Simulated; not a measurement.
# CsCl5, a composed functional: a self-consistent calculation at fixed positions

Program: an electronic-structure code (development build), plane waves with its own PAW datasets. The system is an isolated atom, molecule or cluster in a periodic box.

## Input

Lengths are in Å, energies in eV and positions fractional. Keys for the starting density, mixing and convergence are left out.

```yaml
crystal:
  lattice:
    - [15.135044, 0.0, 0.0]
    - [0.0, 15.284296, 0.0]
    - [0.0, 0.0, 14.619208]
  atoms:
    - { symbol: Cs, position: [0.497517101, 0.499523373, 0.530106349] }
    - { symbol: Cl, position: [0.496693522, 0.386274814, 0.328312501] }
    - { symbol: Cl, position: [0.682877108, 0.627432631, 0.591437854] }
    - { symbol: Cl, position: [0.317122892, 0.497236775, 0.671687499] }
    - { symbol: Cl, position: [0.591632985, 0.314026159, 0.639141032] }
    - { symbol: Cl, position: [0.411256459, 0.685973841, 0.41867198] }
kpoints:
  mp_grid: { grid: [1, 1, 1], shift: [0.0, 0.0, 0.0] }
magnetization:
  spin_polarized: false
scf:
  occupations: { method: fermi_dirac }
  lower_state_search: "off"
hamiltonian:
  pseudopotentials: { kind: paw }
  xc: { exchange: { slater: 0.2, b88: 0.8 }, correlation: lyp }
basis:
  ecutwfc: 420
```

## Result

- Free energy: -11002.9786 eV per cell, -1833.8298 eV per atom (its zero depends on the PAW datasets)
- Energy extrapolated to zero smearing: -11002.4127 eV per cell
- Valence electrons: 44
- k-points at the start of the run: 1
- Spin: not polarised

Electrons near each atom are the smooth valence density's integral over a sphere (radii in Å: Cs 1.40, Cl 1.28). The spheres may overlap, only waves up to 11 Å⁻¹ are summed, and the values aren't ionic charges.

| Atom | Electrons |
|---|---|
| Cs 1 | 6.65 |
| Cl 2 | 5.89 |
| Cl 3 | 5.88 |
| Cl 4 | 5.89 |
| Cl 5 | 5.88 |
| Cl 6 | 5.88 |

Long-wave Fourier components of the smooth valence density, as its integral over the cell times exp(-iG·r), in electrons:

| h k l | d, Å | Re | Im |
|---|---|---|---|
| 0 1 0 | 15.284 | -30.4 | 0.28 |
| 1 0 0 | 15.135 | -32.3 | -0.17 |
| 0 0 1 | 14.619 | -30.6 | 7.17 |
| 1 1 0 | 10.755 | 23.9 | 4.48 |
| 1 -1 0 | 10.755 | 19.9 | -0.39 |
| 0 1 1 | 10.565 | 22.4 | -9.45 |
| 0 1 -1 | 10.565 | 19.7 | 2.85 |
| 1 0 1 | 10.515 | 20.3 | -2.28 |
| 1 0 -1 | 10.515 | 25.4 | -0.32 |
| 1 1 1 | 8.663 | -19.6 | 0.59 |
| 1 1 -1 | 8.663 | -14.1 | 1.34 |
| 1 -1 1 | 8.663 | -14.1 | 1.83 |
| 1 -1 -1 | 8.663 | -14.8 | -2.91 |
| 0 2 0 | 7.642 | 5.40 | 0.21 |

This state isn't known to be the ground state.
